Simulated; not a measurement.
# Sc2Ru4, HSE06: a self-consistent calculation at fixed positions

Program: an electronic-structure code (development build), plane waves with its own PAW datasets. The cell is a crystal's, with a point defect. It was generated, and needn't be a real material.

## Input

Lengths are in Å, energies in eV and positions fractional. Keys for the starting density, mixing and convergence are left out.

```yaml
crystal:
  lattice:
    - [0.006676, 3.668807, 3.664021]
    - [3.656302, 0.002356, 3.668341]
    - [3.646879, 3.663704, 0.011779]
  atoms:
    - { symbol: Sc, position: [0.648424, 0.613706, 0.636801] }
    - { symbol: Ru, position: [0.129093, 0.600732, 0.629632], spin: 2.0 }
    - { symbol: Ru, position: [0.647294, 0.617304, 0.105457], spin: 2.0 }
    - { symbol: Ru, position: [0.606359, 0.129172, 0.65509], spin: 2.0 }
    - { symbol: Ru, position: [0.984422, 0.961983, 0.042185], spin: 2.0 }
    - { symbol: Sc, position: [0.293728, 0.212467, 0.254377] }
kpoints:
  mp_grid: { grid: [4, 4, 4], shift: [0, 0, 0] }
magnetization:
  spin_polarized: true
scf:
  occupations: { method: fermi_dirac }
hamiltonian:
  pseudopotentials: { kind: paw }
  xc: hse06
basis:
  ecutwfc: 420
```

## Result

- Free energy: -27793.1707 eV per cell, -4632.1951 eV per atom (its zero depends on the PAW datasets)
- Energy extrapolated to zero smearing: -27793.1154 eV per cell
- Valence electrons: 86
- k-points at the start of the run: 36
- Spin: collinear
- Total spin moment of the cell: about 4.7 μB

Electrons near each atom are the smooth valence density's integral over a sphere (radii in Å: Sc 1.40, Ru 1.40). The spheres may overlap, only waves up to 11 Å⁻¹ are summed, and the values aren't ionic charges. The spin moments are the program's own, from other spheres that don't overlap.

| Atom | Electrons | Spin moment, μB |
|---|---|---|
| Sc 1 | 10.19 | -0.14 |
| Ru 2 | 15.41 | 1.05 |
| Ru 3 | 15.42 | 1.10 |
| Ru 4 | 15.40 | 1.01 |
| Ru 5 | 14.85 | 1.91 |
| Sc 6 | 9.50 | -0.14 |

Long-wave Fourier components of the smooth valence density, as its integral over the cell times exp(-iG·r), in electrons:

| h k l | d, Å | Re | Im |
|---|---|---|---|
| 1 1 1 | 4.232 | -6.42 | -12.6 |
| 0 1 0 | 4.228 | -2.85 | 7.04 |
| 1 0 0 | 4.221 | -3.34 | 8.53 |
| 0 0 1 | 4.214 | 0.73 | 6.44 |
| 1 0 1 | 3.665 | 2.51 | 4.38 |
| 1 1 0 | 3.660 | -0.70 | 7.88 |
| 0 1 1 | 3.648 | 6.01 | 1.74 |
| 2 1 1 | 2.592 | 16.3 | -0.09 |
| 1 2 1 | 2.590 | 15.8 | 7.67 |
| 0 1 -1 | 2.587 | 9.61 | 7.03 |
| 1 -1 0 | 2.587 | 10.0 | -6.29 |
| 1 1 2 | 2.585 | 16.2 | -3.90 |
| 1 0 -1 | 2.578 | 9.98 | 5.83 |
| 2 1 2 | 2.211 | 12.7 | -12.7 |

This state isn't known to be the ground state.
